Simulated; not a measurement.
# S4Br4Sb4, r2SCAN: a self-consistent calculation at fixed positions

Program: an electronic-structure code (development build), plane waves with its own PAW datasets. The cell is a known structure type with other elements put in, at an estimated volume, with no exact symmetry. It was generated, and needn't be a real material.

## Input

Lengths are in Å, energies in eV and positions fractional. Keys for the starting density, mixing and convergence are left out.

```yaml
crystal:
  lattice:
    - [8.29672219, 0.00040377, -0.00046773]
    - [0.00047773, 9.80628716, -0.00195089]
    - [-0.00022487, -0.00079455, 3.99527552]
  atoms:
    - { symbol: S, position: [0.832686, 0.101602, 0.282497] }
    - { symbol: S, position: [0.18145, 0.938672, 0.754777] }
    - { symbol: S, position: [0.331173, 0.412249, 0.235808] }
    - { symbol: S, position: [0.685076, 0.594048, 0.726006] }
    - { symbol: Br, position: [0.501344, 0.839215, 0.211047] }
    - { symbol: Br, position: [0.484066, 0.176186, 0.722839] }
    - { symbol: Br, position: [0.02571, 0.643826, 0.288597] }
    - { symbol: Br, position: [0.992782, 0.346003, 0.731173] }
    - { symbol: Sb, position: [0.106626, 0.134278, 0.290488] }
    - { symbol: Sb, position: [0.861623, 0.843414, 0.778479] }
    - { symbol: Sb, position: [0.632592, 0.325699, 0.279454] }
    - { symbol: Sb, position: [0.383722, 0.666175, 0.768024] }
kpoints:
  mp_grid: { grid: [2, 2, 5], shift: [0.5, 0.5, 0.5] }
magnetization:
  spin_polarized: false
scf:
  occupations: { method: fermi_dirac, width: 0.0103 }
  lower_state_search: "off"
hamiltonian:
  pseudopotentials: { kind: paw }
  xc: r2scan
basis:
  ecutwfc: 500
```

## Result

- Free energy: -40792.9387 eV per cell, -3399.4116 eV per atom (its zero depends on the PAW datasets)
- Energy extrapolated to zero smearing: -40792.9387 eV per cell
- Valence electrons: 112
- k-points at the start of the run: 10
- Spin: not polarised

Electrons near each atom are the smooth valence density's integral over a sphere (radii in Å: S 1.32, Br 1.40, Sb 1.40). The spheres may overlap, only waves up to 11 Å⁻¹ are summed, and the values aren't ionic charges.

| Atom | Electrons |
|---|---|
| S 1 | 5.36 |
| S 2 | 5.16 |
| S 3 | 5.10 |
| S 4 | 5.16 |
| Br 5 | 6.10 |
| Br 6 | 6.09 |
| Br 7 | 5.96 |
| Br 8 | 6.03 |
| Sb 9 | 12.94 |
| Sb 10 | 12.63 |
| Sb 11 | 12.77 |
| Sb 12 | 12.76 |

Long-wave Fourier components of the smooth valence density, as the integral over the cell of the density times exp(-iG·r), in electrons:

| h k l | d, Å | Re | Im |
|---|---|---|---|
| 0 1 0 | 9.806 | 2.41 | -0.77 |
| 1 0 0 | 8.297 | 0.34 | 1.61 |
| 1 1 0 | 6.334 | 16.9 | -2.39 |
| 1 -1 0 | 6.334 | 13.9 | 1.29 |
| 0 2 0 | 4.903 | -18.4 | -2.49 |
| 1 2 0 | 4.221 | -9.39 | -7.39 |
| 1 -2 0 | 4.221 | 22.8 | -2.37 |
| 2 0 0 | 4.148 | 8.65 | 0.78 |
| 0 0 1 | 3.995 | -3.62 | 0.45 |
| 2 1 0 | 3.821 | -26.0 | -3.10 |
| 2 -1 0 | 3.820 | 25.5 | 0.82 |
| 0 1 -1 | 3.700 | 27.8 | 8.13 |
| 0 1 1 | 3.700 | -27.1 | 6.01 |
| 1 0 -1 | 3.600 | -2.28 | 1.44 |

This state isn't known to be the ground state.
